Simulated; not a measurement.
# As2Fe2Li2Cd2C2O6, r2SCAN: a self-consistent calculation at fixed positions

Program: an electronic-structure code (development build), plane waves with its own PAW datasets. The cell is a stack of two films. It was generated, and needn't be a real material.

## Input

Lengths are in Å, energies in eV and positions fractional. Keys for the starting density, mixing and convergence are left out.

```yaml
crystal:
  lattice:
    - [4.519034, -0.089579, -0.102651]
    - [0.128322, -6.342775, -0.106352]
    - [-0.191807, 0.138726, 8.351758]
  atoms:
    - { symbol: As, position: [0.017307, 0.46838, 0.108988] }
    - { symbol: As, position: [0.579603, 0.978525, 0.298774] }
    - { symbol: Fe, position: [0.593615, 0.189312, 0.08956] }
    - { symbol: Fe, position: [0.056999, 0.206791, 0.304755] }
    - { symbol: Li, position: [0.091049, 0.840521, 0.108414] }
    - { symbol: Li, position: [0.585514, 0.546752, 0.298146] }
    - { symbol: Cd, position: [0.922258, 0.048422, 0.652244] }
    - { symbol: Cd, position: [0.433305, 0.543444, 0.656156] }
    - { symbol: C, position: [0.427456, 0.959577, 0.904864] }
    - { symbol: C, position: [0.919814, 0.451882, 0.910249] }
    - { symbol: O, position: [0.53983, 0.869213, 0.788273] }
    - { symbol: O, position: [0.073604, 0.702055, 0.529412] }
    - { symbol: O, position: [0.154736, 0.958258, 0.93508] }
    - { symbol: O, position: [0.285067, 0.232666, 0.529881] }
    - { symbol: O, position: [0.771872, 0.36795, 0.782545] }
    - { symbol: O, position: [0.212097, 0.46256, 0.917283] }
kpoints:
  mp_grid: { grid: [4, 3, 2], shift: [0.5, 0.5, 0.5] }
magnetization:
  spin_polarized: false
scf:
  occupations: { method: fermi_dirac }
  lower_state_search: "off"
hamiltonian:
  pseudopotentials: { kind: paw }
  xc: r2scan
basis:
  ecutwfc: 500
```

## Result

- Free energy: -39549.6596 eV per cell, -2471.8537 eV per atom (its zero depends on the PAW datasets)
- Energy extrapolated to zero smearing: -39549.5085 eV per cell
- Valence electrons: 152
- k-points at the start of the run: 12
- Spin: not polarised

Electrons near each atom are the smooth valence density's integral over a sphere (radii in Å: As 1.40, Fe 1.40, Li 1.40, Cd 1.40, C 1.06, O 0.95). The spheres may overlap, only waves up to 11 Å⁻¹ are summed, and the values aren't ionic charges.

| Atom | Electrons |
|---|---|
| As 1 | 15.07 |
| As 2 | 13.99 |
| Fe 3 | 15.54 |
| Fe 4 | 15.43 |
| Li 5 | 3.62 |
| Li 6 | 2.50 |
| Cd 7 | 18.43 |
| Cd 8 | 18.69 |
| C 9 | 5.38 |
| C 10 | 5.16 |
| O 11 | 6.00 |
| O 12 | 5.46 |
| O 13 | 5.99 |
| O 14 | 5.50 |
| O 15 | 5.87 |
| O 16 | 5.95 |

Long-wave Fourier components of the smooth valence density, as its integral over the cell times exp(-iG·r), in electrons:

| h k l | d, Å | Re | Im |
|---|---|---|---|
| 0 0 1 | 8.342 | 1.78 | 4.46 |
| 0 1 0 | 6.337 | 7.49 | -26.4 |
| 0 1 -1 | 5.126 | 9.84 | 3.28 |
| 0 1 1 | 4.970 | -24.5 | -17.0 |
| 1 0 0 | 4.513 | 5.89 | -2.14 |
| 0 0 2 | 4.171 | -15.7 | -25.3 |
| 1 0 -1 | 4.046 | -3.27 | 8.99 |
| 1 0 1 | 3.897 | 2.85 | -1.30 |
| 1 1 0 | 3.745 | 5.24 | 4.03 |
| 1 -1 0 | 3.610 | -7.33 | 26.0 |
| 0 1 -2 | 3.536 | -3.93 | -9.78 |
| 1 1 -1 | 3.491 | -15.4 | -32.5 |
| 0 1 2 | 3.434 | -14.3 | 15.2 |
| 1 1 1 | 3.348 | -16.4 | 35.8 |

This state isn't known to be the ground state.
